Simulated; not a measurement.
# Sn2O2, a composed functional: a self-consistent calculation at fixed positions

Program: an electronic-structure code (development build), plane waves with its own PAW datasets. The cell matches entry 1100021 of the Crystallography Open Database, at 0.962 times its volume per atom.

## Input

Lengths are in Å, energies in eV and positions fractional. Keys for the starting density, mixing and convergence are left out.

```yaml
crystal:
  lattice:
    - [3.74995906, 0.0, 0.0]
    - [0.0, 3.74995906, 0.0]
    - [0.0, 0.0, 4.77881373]
  atoms:
    - { symbol: Sn, position: [0.5, 0.0, 0.2369] }
    - { symbol: Sn, position: [0.0, 0.5, 0.7631] }
    - { symbol: O, position: [0.0, 0.0, 0.0] }
    - { symbol: O, position: [0.5, 0.5, 0.0] }
kpoints:
  mp_grid: { grid: [5, 5, 4], shift: [0.5, 0.5, 0.0] }
magnetization:
  spin_polarized: false
scf:
  occupations: { method: gaussian, width: 0.0333 }
  lower_state_search: "off"
hamiltonian:
  pseudopotentials: { kind: paw }
  xc:
    exchange: { pbe: { weight: 1.0, kappa: 0.513, mu: 0.1708 } }
    correlation: pbe
basis:
  ecutwfc: 420
```

## Result

- Free energy: -13078.3875 eV per cell, -3269.5969 eV per atom (its zero depends on the PAW datasets)
- Energy extrapolated to zero smearing: -13078.3871 eV per cell
- Valence electrons: 40
- k-points at the start of the run: 18
- Spin: not polarised

Electrons near each atom are the smooth valence density's integral over a sphere (radii in Å: Sn 1.40, O 0.95). The spheres may overlap, only waves up to 11 Å⁻¹ are summed, and the values aren't ionic charges.

| Atom | Electrons |
|---|---|
| Sn 1 | 12.30 |
| Sn 2 | 12.30 |
| O 3 | 5.71 |
| O 4 | 5.71 |

Long-wave Fourier components of the smooth valence density, as its integral over the cell times exp(-iG·r), in electrons:

| h k l | d, Å | Re | Im |
|---|---|---|---|
| 0 0 1 | 4.779 | 12.3 | 0.00 |
| 0 1 1 | 2.950 | 0.00 | -16.0 |
| 0 1 -1 | 2.950 | 0.00 | 16.0 |
| 1 0 1 | 2.950 | 0.00 | 16.0 |
| 1 0 -1 | 2.950 | 0.00 | -16.0 |
| 1 1 0 | 2.652 | -6.35 | 0.00 |
| 1 -1 0 | 2.652 | -6.35 | 0.00 |
| 0 0 2 | 2.389 | -5.25 | 0.00 |
| 1 1 1 | 2.319 | 6.38 | 0.00 |
| 1 1 -1 | 2.319 | 6.38 | 0.00 |
| 1 -1 1 | 2.319 | 6.38 | 0.00 |
| 1 -1 -1 | 2.319 | 6.38 | 0.00 |
| 0 1 2 | 2.015 | 0.00 | -1.66 |
| 0 1 -2 | 2.015 | 0.00 | 1.66 |

This state isn't known to be the ground state.
